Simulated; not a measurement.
# K2Au2S2, r2SCAN: a self-consistent calculation at fixed positions

Program: an electronic-structure code (development build), plane waves with its own PAW datasets. The cell is a known structure type with other elements put in, at an estimated volume, with no exact symmetry. It was generated, and needn't be a real material.

## Input

Lengths are in Å, energies in eV and positions fractional. Keys for the starting density, mixing and convergence are left out.

```yaml
crystal:
  lattice:
    - [3.13384663, 3.90102757, 0.08450284]
    - [3.07786931, -3.85607457, 0.02475376]
    - [-0.11299998, -0.04962614, -6.58190496]
  atoms:
    - { symbol: K, position: [0.36473, 0.649231, 0.754974] }
    - { symbol: K, position: [0.636747, 0.424559, 0.245136] }
    - { symbol: Au, position: [0.991056, 0.961556, 0.995331] }
    - { symbol: Au, position: [0.024909, 0.013977, 0.502294] }
    - { symbol: S, position: [0.821221, 0.206956, 0.751306] }
    - { symbol: S, position: [0.216349, 0.808904, 0.258062] }
kpoints:
  mp_grid: { grid: [4, 4, 3], shift: [0.5, 0.0, 0.0] }
magnetization:
  spin_polarized: false
scf:
  occupations: { method: fermi_dirac, width: 0.0177 }
  lower_state_search: "off"
hamiltonian:
  pseudopotentials: { kind: paw }
  xc: r2scan
basis:
  ecutwfc: 500
```

## Result

- Free energy: -31228.5845 eV per cell, -5204.7641 eV per atom (its zero depends on the PAW datasets)
- Energy extrapolated to zero smearing: -31228.5845 eV per cell
- Valence electrons: 68
- k-points at the start of the run: 24
- Spin: not polarised

Electrons near each atom are the smooth valence density's integral over a sphere (radii in Å: K 1.40, Au 1.40, S 1.32). The spheres may overlap, only waves up to 11 Å⁻¹ are summed, and the values aren't ionic charges.

| Atom | Electrons |
|---|---|
| K 1 | 7.86 |
| K 2 | 7.84 |
| Au 3 | 18.07 |
| Au 4 | 18.09 |
| S 5 | 5.56 |
| S 6 | 5.61 |

Long-wave Fourier components of the smooth valence density, as the integral over the cell of the density times exp(-iG·r), in electrons:

| h k l | d, Å | Re | Im |
|---|---|---|---|
| 0 0 1 | 6.578 | 0.24 | 0.75 |
| 1 0 0 | 4.880 | 25.0 | -1.87 |
| 0 1 0 | 4.814 | 23.3 | 4.62 |
| 1 0 -1 | 3.990 | -2.28 | 1.83 |
| 0 1 -1 | 3.918 | -0.01 | 2.42 |
| 1 -1 0 | 3.878 | 21.9 | -3.12 |
| 1 0 1 | 3.853 | 2.11 | 4.61 |
| 0 1 1 | 3.853 | -1.45 | 6.54 |
| 1 -1 -1 | 3.363 | 14.3 | 0.31 |
| 1 -1 1 | 3.319 | -14.3 | -3.05 |
| 0 0 2 | 3.289 | 8.12 | 0.76 |
| 1 1 0 | 3.104 | 38.3 | -2.64 |
| 1 1 -1 | 2.846 | 1.40 | 5.08 |
| 1 0 -2 | 2.775 | 25.9 | -1.36 |

This state isn't known to be the ground state.
